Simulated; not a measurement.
# Tl2Cd2Eu2, a composed functional: a self-consistent calculation at fixed positions

Program: an electronic-structure code (development build), plane waves with its own PAW datasets. The cell is disordered. It was generated, and needn't be a real material.

## Input

Lengths are in Å, energies in eV and positions fractional. Keys for the starting density, mixing and convergence are left out.

```yaml
crystal:
  lattice:
    - [5.076204, 0.035347, -0.222254]
    - [0.787636, 5.546451, 0.349542]
    - [0.14751, -0.127715, 6.477273]
  atoms:
    - { symbol: Tl, position: [0.824027, 0.531559, 0.791897] }
    - { symbol: Tl, position: [0.860812, 0.737737, 0.194644] }
    - { symbol: Cd, position: [0.347722, 0.88014, 0.35852] }
    - { symbol: Cd, position: [0.899838, 0.23115, 0.443279] }
    - { symbol: Eu, position: [0.214303, 0.93218, 0.832645] }
    - { symbol: Eu, position: [0.409059, 0.386213, 0.127834] }
kpoints:
  mp_grid: { grid: [4, 3, 3], shift: [0.5, 0.5, 0.0] }
magnetization:
  spin_polarized: false
scf:
  occupations: { method: gaussian, width: 0.0356 }
  lower_state_search: "off"
hamiltonian:
  pseudopotentials: { kind: paw }
  xc:
    exchange: { pbe: { weight: 1.0, kappa: 0.461, mu: 0.2198 } }
    correlation: pbesol
basis:
  ecutwfc: 420
```

## Result

- Free energy: -56901.4702 eV per cell, -9483.5784 eV per atom (its zero depends on the PAW datasets)
- Energy extrapolated to zero smearing: -56901.4520 eV per cell
- Valence electrons: 100
- k-points at the start of the run: 18
- Spin: not polarised

Electrons near each atom are the smooth valence density's integral over a sphere (radii in Å: Tl 1.40, Cd 1.40, Eu 1.40). The spheres may overlap, only waves up to 11 Å⁻¹ are summed, and the values aren't ionic charges.

| Atom | Electrons |
|---|---|
| Tl 1 | 11.36 |
| Tl 2 | 11.42 |
| Cd 3 | 18.84 |
| Cd 4 | 18.76 |
| Eu 5 | 14.75 |
| Eu 6 | 14.79 |

Long-wave Fourier components of the smooth valence density, as its integral over the cell times exp(-iG·r), in electrons:

| h k l | d, Å | Re | Im |
|---|---|---|---|
| 0 0 1 | 6.471 | -4.40 | -17.9 |
| 0 1 0 | 5.547 | 5.79 | 3.88 |
| 1 0 0 | 5.026 | 6.77 | -7.28 |
| 0 1 1 | 4.319 | -13.1 | 7.19 |
| 0 1 -1 | 4.112 | -12.3 | 10.2 |
| 1 1 0 | 4.028 | 10.8 | -27.1 |
| 1 0 -1 | 4.024 | -6.22 | -17.0 |
| 1 0 1 | 3.916 | -11.3 | 4.16 |
| 1 -1 0 | 3.481 | -9.47 | -15.5 |
| 1 1 1 | 3.440 | 1.45 | 21.8 |
| 1 1 -1 | 3.399 | -18.6 | 22.1 |
| 0 0 2 | 3.235 | -9.97 | 20.5 |
| 1 -1 -1 | 3.132 | 10.5 | -16.3 |
| 1 -1 1 | 3.003 | 32.3 | -20.6 |

This state isn't known to be the ground state.
